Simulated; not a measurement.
# Pb2Sr2, a composed functional: a self-consistent calculation at fixed positions

Program: an electronic-structure code (development build), plane waves with its own PAW datasets. The cell matches entry 1522514 of the Crystallography Open Database, at 1.022 times its volume per atom.

## Input

Lengths are in Å, energies in eV and positions fractional. Keys for the starting density, mixing and convergence are left out.

```yaml
crystal:
  lattice:
    - [5.054296, 0.0, 0.0]
    - [2.527148, -6.159231, 0.0]
    - [0.0, 0.0, -4.68162]
  atoms:
    - { symbol: Pb, position: [0.422, 0.156, 0.75] }
    - { symbol: Pb, position: [0.578, 0.844, 0.25] }
    - { symbol: Sr, position: [0.132, 0.736, 0.75] }
    - { symbol: Sr, position: [0.868, 0.264, 0.25] }
kpoints:
  mp_grid: { grid: [4, 3, 4], shift: [0.0, 0.5, 0.0] }
magnetization:
  spin_polarized: false
scf:
  occupations: { method: gaussian, width: 0.1657 }
  lower_state_search: "off"
hamiltonian:
  pseudopotentials: { kind: paw }
  xc: { exchange: r2scan, correlation: pbesol }
basis:
  ecutwfc: 500
```

## Result

- Free energy: -30997.4366 eV per cell, -7749.3592 eV per atom (its zero depends on the PAW datasets)
- Energy extrapolated to zero smearing: -30997.4263 eV per cell
- Valence electrons: 48
- k-points at the start of the run: 21
- Spin: not polarised

Electrons near each atom are the smooth valence density's integral over a sphere (radii in Å: Pb 1.40, Sr 1.40). The spheres may overlap, only waves up to 11 Å⁻¹ are summed, and the values aren't ionic charges.

| Atom | Electrons |
|---|---|
| Pb 1 | 12.16 |
| Pb 2 | 12.16 |
| Sr 3 | 7.99 |
| Sr 4 | 7.99 |

Long-wave Fourier components of the smooth valence density, as its integral over the cell times exp(-iG·r), in electrons:

| h k l | d, Å | Re | Im |
|---|---|---|---|
| 0 1 0 | 6.159 | 12.0 | 0.00 |
| 1 0 0 | 4.676 | -9.48 | 0.00 |
| 1 1 0 | 4.676 | -9.47 | 0.00 |
| 0 1 1 | 3.727 | 4.12 | 0.00 |
| 0 1 -1 | 3.727 | -4.12 | 0.00 |
| 1 0 1 | 3.308 | 15.4 | 0.00 |
| 1 0 -1 | 3.308 | -15.4 | 0.00 |
| 1 1 1 | 3.308 | -15.4 | 0.00 |
| 1 1 -1 | 3.308 | 15.4 | 0.00 |
| 1 2 0 | 3.187 | -9.42 | 0.00 |
| 1 -1 0 | 3.187 | -9.41 | 0.00 |
| 0 2 0 | 3.080 | -15.4 | 0.00 |
| 1 2 1 | 2.635 | -17.5 | 0.00 |
| 1 2 -1 | 2.635 | 17.5 | 0.00 |

This state isn't known to be the ground state.
